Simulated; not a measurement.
# Sr2F12Cr2, r2SCAN: a self-consistent calculation at fixed positions

Program: an electronic-structure code (development build), plane waves with its own PAW datasets. The cell is a slab in vacuum. It was generated, and needn't be a real material.

## Input

Lengths are in Å, energies in eV and positions fractional. Keys for the starting density, mixing and convergence are left out.

```yaml
crystal:
  lattice:
    - [4.743485, 0.0, 0.0]
    - [-0.689658, 4.696084, 0.0]
    - [0.0, 0.0, 20.318404]
  atoms:
    - { symbol: Sr, position: [0.487941, 0.48164, 0.028838] }
    - { symbol: Sr, position: [0.291413, 0.284323, 0.26764] }
    - { symbol: F, position: [0.12316, 0.707535, 0.20007] }
    - { symbol: F, position: [0.950155, 0.564356, 0.427901] }
    - { symbol: F, position: [0.190844, 0.186719, 0.107364] }
    - { symbol: F, position: [0.973692, 0.051016, 0.338748] }
    - { symbol: F, position: [0.776141, 0.12101, 0.205766] }
    - { symbol: F, position: [0.584795, 0.929207, 0.4324] }
    - { symbol: F, position: [0.668543, 0.092895, 0.083815] }
    - { symbol: F, position: [0.498383, 0.90928, 0.304673] }
    - { symbol: F, position: [0.042004, 0.679829, 0.078818] }
    - { symbol: F, position: [0.851065, 0.533672, 0.303649] }
    - { symbol: F, position: [0.621417, 0.630242, 0.163609] }
    - { symbol: F, position: [0.466916, 0.454307, 0.386458] }
    - { symbol: Cr, position: [0.920534, 0.911868, 0.127238] }
    - { symbol: Cr, position: [0.704264, 0.707025, 0.365453] }
kpoints:
  mp_grid: { grid: [4, 4, 1], shift: [0.0, 0.5, 0.0] }
magnetization:
  spin_polarized: false
scf:
  occupations: { method: fermi_dirac, width: 0.1407 }
  lower_state_search: "off"
hamiltonian:
  pseudopotentials: { kind: paw }
  xc: r2scan
basis:
  ecutwfc: 500
```

## Result

- Free energy: -23599.9257 eV per cell, -1474.9954 eV per atom (its zero depends on the PAW datasets)
- Energy extrapolated to zero smearing: -23599.4627 eV per cell
- Valence electrons: 132
- k-points at the start of the run: 8
- Spin: not polarised

Electrons near each atom are the smooth valence density's integral over a sphere (radii in Å: Sr 1.40, F 0.96, Cr 1.40). The spheres may overlap, only waves up to 11 Å⁻¹ are summed, and the values aren't ionic charges.

| Atom | Electrons |
|---|---|
| Sr 1 | 7.92 |
| Sr 2 | 8.01 |
| F 3 | 6.67 |
| F 4 | 6.61 |
| F 5 | 6.80 |
| F 6 | 6.73 |
| F 7 | 6.68 |
| F 8 | 6.63 |
| F 9 | 6.77 |
| F 10 | 6.74 |
| F 11 | 6.85 |
| F 12 | 6.77 |
| F 13 | 6.68 |
| F 14 | 6.83 |
| Cr 15 | 15.38 |
| Cr 16 | 15.87 |

Long-wave Fourier components of the smooth valence density, as its integral over the cell times exp(-iG·r), in electrons:

| h k l | d, Å | Re | Im |
|---|---|---|---|
| 0 0 1 | 20.318 | 7.74 | -91.8 |
| 0 0 2 | 10.159 | -12.4 | -1.56 |
| 0 0 3 | 6.773 | 8.88 | -35.7 |
| 0 0 4 | 5.080 | -31.4 | -9.93 |
| 0 1 0 | 4.696 | 1.43 | 18.4 |
| 1 0 0 | 4.693 | 2.89 | 23.4 |
| 0 1 1 | 4.575 | 18.9 | -10.7 |
| 0 1 -1 | 4.575 | -5.87 | -2.08 |
| 1 0 1 | 4.573 | 24.4 | -12.9 |
| 1 0 -1 | 4.573 | -8.02 | -2.37 |
| 0 1 2 | 4.263 | -11.3 | -12.6 |
| 0 1 -2 | 4.263 | -0.47 | 14.6 |
| 1 0 2 | 4.261 | -14.0 | -16.1 |
| 1 0 -2 | 4.261 | 2.47 | 15.5 |

This state isn't known to be the ground state.
